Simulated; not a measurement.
# YV2O8K3, a composed functional: a self-consistent calculation at fixed positions

Program: an electronic-structure code (development build), plane waves with its own PAW datasets. The cell is strained, with displaced atoms. It was generated, and needn't be a real material.

## Input

Lengths are in Å, energies in eV and positions fractional. Keys for the starting density, mixing and convergence are left out.

```yaml
crystal:
  lattice:
    - [5.99917701, -0.01156491, 0.00456447]
    - [-3.00960401, 5.21860739, -0.01080237]
    - [0.0059136, -0.01274611, 7.82036114]
  atoms:
    - { symbol: "Y", position: [0.00606435, 0.00129463, 0.49448199] }
    - { symbol: V, position: [0.65851532, 0.33838758, 0.74893667] }
    - { symbol: V, position: [0.32473625, 0.66119368, 0.25059712] }
    - { symbol: O, position: [0.67504499, 0.33676059, 0.9619686] }
    - { symbol: O, position: [0.3344659, 0.67136694, 0.03936397] }
    - { symbol: O, position: [0.34749727, 0.17470469, 0.67881335] }
    - { symbol: O, position: [0.82215739, 0.17224966, 0.67531811] }
    - { symbol: O, position: [0.82706324, 0.65035756, 0.67716634] }
    - { symbol: O, position: [0.1792618, 0.35417167, 0.33268439] }
    - { symbol: O, position: [0.17449138, 0.82809833, 0.32721269] }
    - { symbol: O, position: [0.6497054, 0.82196674, 0.3313162] }
    - { symbol: K, position: [0.67425402, 0.33819052, 0.29093002] }
    - { symbol: K, position: [0.33491343, 0.66887347, 0.70572125] }
    - { symbol: K, position: [0.99773929, 0.99872031, 0.00707545] }
kpoints:
  mp_grid: { grid: [4, 4, 3], shift: [0.5, 0.0, 0.5] }
magnetization:
  spin_polarized: false
scf:
  occupations: { method: cold, width: 0.0256 }
  lower_state_search: "off"
hamiltonian:
  pseudopotentials: { kind: paw }
  xc: { exchange: { rpw86: 0.59, pbe: 0.41 }, correlation: pbe }
basis:
  ecutwfc: 420
```

## Result

- Free energy: -18950.6031 eV per cell, -1353.6145 eV per atom (its zero depends on the PAW datasets)
- Energy extrapolated to zero smearing: -18950.6031 eV per cell
- Valence electrons: 112
- k-points at the start of the run: 24
- Spin: not polarised

Electrons near each atom are the smooth valence density's integral over a sphere (radii in Å: Y 1.40, V 1.40, O 0.95, K 1.40). The spheres may overlap, only waves up to 11 Å⁻¹ are summed, and the values aren't ionic charges.

| Atom | Electrons |
|---|---|
| Y 1 | 8.97 |
| V 2 | 14.68 |
| V 3 | 14.58 |
| O 4 | 5.68 |
| O 5 | 5.68 |
| O 6 | 5.74 |
| O 7 | 5.66 |
| O 8 | 5.72 |
| O 9 | 5.73 |
| O 10 | 5.72 |
| O 11 | 5.68 |
| K 12 | 7.84 |
| K 13 | 7.84 |
| K 14 | 7.78 |

Long-wave Fourier components of the smooth valence density, as its integral over the cell times exp(-iG·r), in electrons:

| h k l | d, Å | Re | Im |
|---|---|---|---|
| 0 0 1 | 7.820 | -10.7 | -0.33 |
| 0 1 0 | 5.213 | -5.33 | 0.40 |
| 1 -1 0 | 5.208 | -4.28 | -0.73 |
| 1 0 0 | 5.191 | -4.25 | -0.43 |
| 0 1 -1 | 4.344 | -23.3 | 0.04 |
| 1 -1 1 | 4.341 | 11.9 | 0.11 |
| 0 1 1 | 4.331 | 12.1 | -0.20 |
| 1 -1 -1 | 4.329 | -24.1 | -0.69 |
| 1 0 -1 | 4.326 | 12.2 | 2.18 |
| 1 0 1 | 4.324 | -23.3 | -0.80 |
| 0 0 2 | 3.910 | -25.4 | 0.39 |
| 0 1 -2 | 3.133 | 17.3 | 0.43 |
| 1 -1 2 | 3.131 | 17.9 | 1.51 |
| 1 0 -2 | 3.124 | 18.6 | -0.06 |

This state isn't known to be the ground state.
